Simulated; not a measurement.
# Mn2Si2Dy, PBE: a self-consistent calculation at fixed positions

Program: an electronic-structure code (development build), plane waves with its own PAW datasets. The cell is a known structure type with other elements put in, at an estimated volume. It was generated, and needn't be a real material.

## Input

Lengths are in Å, energies in eV and positions fractional. Keys for the starting density, mixing and convergence are left out.

```yaml
crystal:
  lattice:
    - [0.0, 4.02089922, 0.0]
    - [4.02089922, 0.0, 0.0]
    - [2.01044961, 2.01044961, -4.96464073]
  atoms:
    - { symbol: Mn, position: [0.75, 0.25, 0.5] }
    - { symbol: Mn, position: [0.25, 0.75, 0.5] }
    - { symbol: Si, position: [0.375, 0.375, 0.25] }
    - { symbol: Si, position: [0.625, 0.625, 0.75] }
    - { symbol: Dy, position: [0.0, 0.0, 0.0] }
kpoints:
  mp_grid: { grid: [5, 5, 4], shift: [0.0, 0.0, 0.0] }
magnetization:
  spin_polarized: true
scf:
  occupations: { method: cold, width: 0.0414 }
hamiltonian:
  pseudopotentials: { kind: paw }
  xc: pbe
basis:
  ecutwfc: 420
```

## Result

- Free energy: -19677.4407 eV per cell, -3935.4881 eV per atom (its zero depends on the PAW datasets)
- Energy extrapolated to zero smearing: -19677.4405 eV per cell
- Valence electrons: 58
- k-points at the start of the run: 33
- Spin: collinear
- Total spin moment of the cell: about 8.3 μB

Electrons near each atom are the smooth valence density's integral over a sphere (radii in Å: Mn 1.40, Si 1.40, Dy 1.40). The spheres may overlap, only waves up to 11 Å⁻¹ are summed, and the values aren't ionic charges. The spin moments are the program's own, from other spheres that don't overlap.

| Atom | Electrons | Spin moment, μB |
|---|---|---|
| Mn 1 | 14.80 | 1.76 |
| Mn 2 | 14.80 | 1.76 |
| Si 3 | 3.79 | -0.07 |
| Si 4 | 3.79 | -0.07 |
| Dy 5 | 17.79 | 4.72 |

Long-wave Fourier components of the smooth valence density, as its integral over the cell times exp(-iG·r), in electrons:

| h k l | d, Å | Re | Im |
|---|---|---|---|
| 0 0 1 | 4.965 | -9.61 | 0.00 |
| 0 1 0 | 3.727 | 11.9 | 0.00 |
| 0 1 1 | 3.727 | 11.9 | 0.00 |
| 1 0 0 | 3.727 | 11.9 | 0.00 |
| 1 0 1 | 3.727 | 11.9 | 0.00 |
| 1 1 1 | 2.843 | -6.22 | 0.00 |
| 1 -1 0 | 2.843 | -6.21 | 0.00 |
| 0 1 2 | 2.555 | 12.0 | 0.00 |
| 0 1 -1 | 2.555 | 11.9 | 0.00 |
| 1 0 2 | 2.555 | 12.0 | 0.00 |
| 1 0 -1 | 2.555 | 11.9 | 0.00 |
| 0 0 2 | 2.482 | 27.7 | 0.00 |
| 1 1 0 | 2.467 | 28.8 | 0.00 |
| 1 1 2 | 2.467 | 28.8 | 0.00 |

This state isn't known to be the ground state. An open f shell has many self-consistent states, and a run often ends in a higher one.
